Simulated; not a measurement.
# YPd, PBE: a self-consistent calculation at fixed positions

Program: an electronic-structure code (development build), plane waves with its own PAW datasets. The cell is a known structure type with other elements put in, then strained and with its atoms displaced. It was generated, and needn't be a real material.

## Input

Lengths are in Å, energies in eV and positions fractional. Keys for the starting density, mixing and convergence are left out.

```yaml
crystal:
  lattice:
    - [3.446706, -0.007108, 0.002345]
    - [-0.007108, 3.488018, -0.029958]
    - [0.002345, -0.029958, 3.353254]
  atoms:
    - { symbol: "Y", position: [0.461284, 0.443632, 0.577172] }
    - { symbol: Pd, position: [0.874323, 0.033583, 0.081136] }
kpoints:
  mp_grid: { grid: [5, 5, 5], shift: [0.0, 0.5, 0.5] }
magnetization:
  spin_polarized: false
scf:
  occupations: { method: fermi_dirac }
  lower_state_search: "off"
hamiltonian:
  pseudopotentials: { kind: paw }
  xc: pbe
basis:
  ecutwfc: 420
```

## Result

- Free energy: -10822.8448 eV per cell, -5411.4224 eV per atom (its zero depends on the PAW datasets)
- Energy extrapolated to zero smearing: -10822.8241 eV per cell
- Valence electrons: 29
- k-points at the start of the run: 63
- Spin: not polarised

Electrons near each atom are the smooth valence density's integral over a sphere (radii in Å: Y 1.40, Pd 1.40). The spheres may overlap, only waves up to 11 Å⁻¹ are summed, and the values aren't ionic charges.

| Atom | Electrons |
|---|---|
| Y 1 | 9.07 |
| Pd 2 | 17.44 |

Long-wave Fourier components of the smooth valence density, as its integral over the cell times exp(-iG·r), in electrons:

| h k l | d, Å | Re | Im |
|---|---|---|---|
| 0 1 0 | 3.488 | 6.93 | -4.90 |
| 1 0 0 | 3.447 | 3.15 | 7.73 |
| 0 0 1 | 3.353 | 5.83 | -3.43 |
| 1 -1 0 | 2.457 | 9.16 | 7.67 |
| 1 1 0 | 2.446 | 11.4 | 7.51 |
| 0 1 -1 | 2.438 | 11.8 | 5.77 |
| 1 0 1 | 2.405 | 12.8 | 1.67 |
| 1 0 -1 | 2.402 | 5.41 | 11.6 |
| 0 1 1 | 2.396 | 10.9 | -6.70 |
| 1 -1 1 | 1.994 | 4.01 | 5.04 |
| 1 1 -1 | 1.987 | 2.01 | 3.89 |
| 1 -1 -1 | 1.969 | -2.19 | 6.07 |
| 1 1 1 | 1.966 | 4.33 | 0.17 |
| 0 2 0 | 1.744 | 6.86 | -1.12 |

This state isn't known to be the ground state.
